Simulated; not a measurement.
# Sb4Zr4Rh4, a composed functional: a self-consistent calculation at fixed positions

Program: an electronic-structure code (development build), plane waves with its own PAW datasets. The cell is a known structure type with other elements put in, at an estimated volume. It was generated, and needn't be a real material.

## Input

Lengths are in Å, energies in eV and positions fractional. Keys for the starting density, mixing and convergence are left out.

```yaml
crystal:
  lattice:
    - [6.713267, 0.0, 0.0]
    - [0.0, 4.225594, 0.0]
    - [0.0, 0.0, 7.753655]
  atoms:
    - { symbol: Sb, position: [0.2584, 0.25, 0.109] }
    - { symbol: Sb, position: [0.2416, 0.75, 0.609] }
    - { symbol: Sb, position: [0.7584, 0.25, 0.391] }
    - { symbol: Sb, position: [0.7416, 0.75, 0.891] }
    - { symbol: Zr, position: [0.5201, 0.25, 0.6983] }
    - { symbol: Zr, position: [0.9799, 0.75, 0.1983] }
    - { symbol: Zr, position: [0.0201, 0.25, 0.8017] }
    - { symbol: Zr, position: [0.4799, 0.75, 0.3017] }
    - { symbol: Rh, position: [0.6549, 0.25, 0.068] }
    - { symbol: Rh, position: [0.8451, 0.75, 0.568] }
    - { symbol: Rh, position: [0.1549, 0.25, 0.432] }
    - { symbol: Rh, position: [0.3451, 0.75, 0.932] }
kpoints:
  mp_grid: { grid: [3, 4, 3], shift: [0.5, 0.0, 0.0] }
magnetization:
  spin_polarized: false
scf:
  occupations: { method: gaussian, width: 0.0395 }
  lower_state_search: "off"
hamiltonian:
  pseudopotentials: { kind: paw }
  xc: { exchange: pbe, correlation: pbe }
basis:
  ecutwfc: 420
```

## Result

- Free energy: -68294.0560 eV per cell, -5691.1713 eV per atom (its zero depends on the PAW datasets)
- Energy extrapolated to zero smearing: -68294.0537 eV per cell
- Valence electrons: 176
- k-points at the start of the run: 12
- Spin: not polarised

Electrons near each atom are the smooth valence density's integral over a sphere (radii in Å: Sb 1.40, Zr 1.40, Rh 1.40). The spheres may overlap, only waves up to 11 Å⁻¹ are summed, and the values aren't ionic charges.

| Atom | Electrons |
|---|---|
| Sb 1 | 13.55 |
| Sb 2 | 13.55 |
| Sb 3 | 13.55 |
| Sb 4 | 13.55 |
| Zr 5 | 10.05 |
| Zr 6 | 10.05 |
| Zr 7 | 10.05 |
| Zr 8 | 10.05 |
| Rh 9 | 16.51 |
| Rh 10 | 16.51 |
| Rh 11 | 16.51 |
| Rh 12 | 16.51 |

Long-wave Fourier components of the smooth valence density, as its integral over the cell times exp(-iG·r), in electrons:

| h k l | d, Å | Re | Im |
|---|---|---|---|
| 1 0 1 | 5.075 | -19.8 | 0.00 |
| 1 0 -1 | 5.075 | -19.8 | 0.00 |
| 0 0 2 | 3.877 | 18.0 | 0.00 |
| 0 1 1 | 3.710 | -19.2 | 0.00 |
| 0 1 -1 | 3.710 | 19.2 | 0.00 |
| 1 0 2 | 3.357 | -6.67 | 0.00 |
| 1 0 -2 | 3.357 | 6.67 | 0.00 |
| 2 0 0 | 3.357 | -30.0 | 0.00 |
| 1 1 1 | 3.247 | 4.19 | 0.00 |
| 1 1 -1 | 3.247 | 4.19 | 0.00 |
| 1 -1 1 | 3.247 | -4.19 | 0.00 |
| 1 -1 -1 | 3.247 | -4.19 | 0.00 |
| 2 0 1 | 3.080 | -8.79 | 0.00 |
| 2 0 -1 | 3.080 | 8.79 | 0.00 |

This state isn't known to be the ground state.
